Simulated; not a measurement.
# F6Cs2Cd, r2SCAN: a self-consistent calculation at fixed positions

Program: an electronic-structure code (development build), plane waves with its own PAW datasets. The cell is a known structure type with other elements put in, then strained and with its atoms displaced. It was generated, and needn't be a real material.

## Input

Lengths are in Å, energies in eV and positions fractional. Keys for the starting density, mixing and convergence are left out.

```yaml
crystal:
  lattice:
    - [-3.155133, 3.14211, 4.337014]
    - [3.272289, -3.264437, 4.50647]
    - [3.047709, 3.157013, -4.423571]
  atoms:
    - { symbol: F, position: [0.224915, 0.194458, 0.042439] }
    - { symbol: F, position: [0.793323, 0.783978, 0.985562] }
    - { symbol: F, position: [0.219167, 0.209458, 0.434436] }
    - { symbol: F, position: [0.181584, 0.825734, 0.993123] }
    - { symbol: F, position: [0.832227, 0.830648, 0.638292] }
    - { symbol: F, position: [0.789893, 0.17493, 0.986402] }
    - { symbol: Cs, position: [0.749748, 0.241536, 0.507193] }
    - { symbol: Cs, position: [0.270938, 0.751971, 0.54464] }
    - { symbol: Cd, position: [0.021944, 0.019005, 0.031091] }
kpoints:
  mp_grid: { grid: [4, 4, 4], shift: [0.5, 0.5, 0.5] }
magnetization:
  spin_polarized: false
scf:
  occupations: { method: gaussian, width: 0.2228 }
  lower_state_search: "off"
hamiltonian:
  pseudopotentials: { kind: paw }
  xc: r2scan
basis:
  ecutwfc: 500
```

## Result

- Free energy: -24491.2236 eV per cell, -2721.2471 eV per atom (its zero depends on the PAW datasets)
- Energy extrapolated to zero smearing: -24491.1136 eV per cell
- Valence electrons: 80
- k-points at the start of the run: 32
- Spin: not polarised

Electrons near each atom are the smooth valence density's integral over a sphere (radii in Å: F 0.96, Cs 1.40, Cd 1.40). The spheres may overlap, only waves up to 11 Å⁻¹ are summed, and the values aren't ionic charges.

| Atom | Electrons |
|---|---|
| F 1 | 7.03 |
| F 2 | 6.78 |
| F 3 | 6.85 |
| F 4 | 7.03 |
| F 5 | 6.90 |
| F 6 | 6.83 |
| Cs 7 | 6.69 |
| Cs 8 | 6.70 |
| Cd 9 | 23.19 |

Long-wave Fourier components of the smooth valence density, as its integral over the cell times exp(-iG·r), in electrons:

| h k l | d, Å | Re | Im |
|---|---|---|---|
| 0 1 0 | 5.202 | 31.6 | -2.37 |
| 0 1 -1 | 5.194 | 32.6 | 2.34 |
| 1 0 -1 | 5.077 | 29.4 | 1.53 |
| 1 0 0 | 5.063 | 27.4 | -2.65 |
| 1 -1 0 | 4.535 | 22.3 | -2.23 |
| 1 1 -1 | 4.419 | 21.0 | -3.62 |
| 0 0 1 | 4.386 | 20.6 | 0.59 |
| 0 2 -1 | 3.227 | 16.8 | -0.88 |
| 1 -1 -1 | 3.158 | 14.9 | 0.58 |
| 1 -1 1 | 3.147 | 13.6 | -5.61 |
| 1 1 -2 | 3.114 | 13.9 | 0.13 |
| 1 1 0 | 3.111 | 12.6 | -0.47 |
| 2 0 -1 | 3.107 | 13.3 | -2.64 |
| 1 -2 0 | 2.751 | 10.0 | 0.03 |

This state isn't known to be the ground state.
